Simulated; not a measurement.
# Bi2Cs2F6, B3LYP: a self-consistent calculation at fixed positions

Program: an electronic-structure code (development build), plane waves with its own PAW datasets. The cell is a known structure type with other elements put in, then strained and with its atoms displaced. It was generated, and needn't be a real material.

## Input

Lengths are in Å, energies in eV and positions fractional. Keys for the starting density, mixing and convergence are left out.

```yaml
crystal:
  lattice:
    - [-0.005508, 4.834695, 4.732333]
    - [5.02441, 0.060436, 4.666389]
    - [4.955315, 4.699656, 0.129531]
  atoms:
    - { symbol: Bi, position: [0.482524, 0.509706, 0.51361] }
    - { symbol: Cs, position: [0.260388, 0.22867, 0.269813] }
    - { symbol: Cs, position: [0.760846, 0.763478, 0.742851] }
    - { symbol: F, position: [0.763793, 0.223951, 0.203932] }
    - { symbol: F, position: [0.194197, 0.797116, 0.208753] }
    - { symbol: F, position: [0.236546, 0.76218, 0.77077] }
    - { symbol: F, position: [0.785983, 0.218196, 0.753954] }
    - { symbol: F, position: [0.222259, 0.241285, 0.759857] }
    - { symbol: F, position: [0.754778, 0.781058, 0.219778] }
    - { symbol: Bi, position: [0.019917, 0.010568, 0.022565] }
kpoints:
  mp_grid: { grid: [2, 2, 2], shift: [0, 0, 0] }
magnetization:
  spin_polarized: false
scf:
  occupations: { method: fermi_dirac }
hamiltonian:
  pseudopotentials: { kind: paw }
  xc: b3lyp
basis:
  ecutwfc: 420
```

## Result

The hybrid ran on the mesh above. Its free energy and density were then corrected to a 3×4×4 mesh, by adding the change that a BLYP run showed between the two meshes.

- Free energy: -41062.8489 eV per cell, -4106.2849 eV per atom (its zero depends on the PAW datasets)
- Valence electrons: 90
- k-points at the start of the run: 8
- Spin: not polarised

Electrons near each atom are the smooth valence density's integral over a sphere (radii in Å: Bi 1.40, Cs 1.40, F 0.96). The spheres may overlap, only waves up to 11 Å⁻¹ are summed, and the values aren't ionic charges.

| Atom | Electrons |
|---|---|
| Bi 1 | 12.62 |
| Cs 2 | 6.68 |
| Cs 3 | 6.68 |
| F 4 | 6.77 |
| F 5 | 6.98 |
| F 6 | 6.69 |
| F 7 | 6.70 |
| F 8 | 6.79 |
| F 9 | 6.71 |
| Bi 10 | 13.65 |

Long-wave Fourier components of the smooth valence density, as its integral over the cell times exp(-iG·r), in electrons:

| h k l | d, Å | Re | Im |
|---|---|---|---|
| 1 0 0 | 5.603 | 6.00 | -2.29 |
| 1 1 1 | 5.596 | 5.76 | -2.28 |
| 0 1 0 | 5.491 | 7.59 | -0.26 |
| 0 0 1 | 5.389 | 5.02 | 0.11 |
| 0 1 1 | 4.992 | 24.5 | -4.39 |
| 1 0 1 | 4.733 | 24.8 | -0.58 |
| 1 1 0 | 4.631 | 24.3 | -0.32 |
| 1 -1 0 | 3.462 | 15.4 | 1.46 |
| 1 2 1 | 3.419 | 14.0 | -5.43 |
| 1 1 2 | 3.408 | 14.4 | -9.14 |
| 2 1 1 | 3.382 | 14.1 | -6.35 |
| 1 0 -1 | 3.372 | 13.7 | 1.76 |
| 0 1 -1 | 3.243 | 13.6 | 4.01 |
| 1 -1 -1 | 2.987 | 1.35 | -0.65 |

This state isn't known to be the ground state.
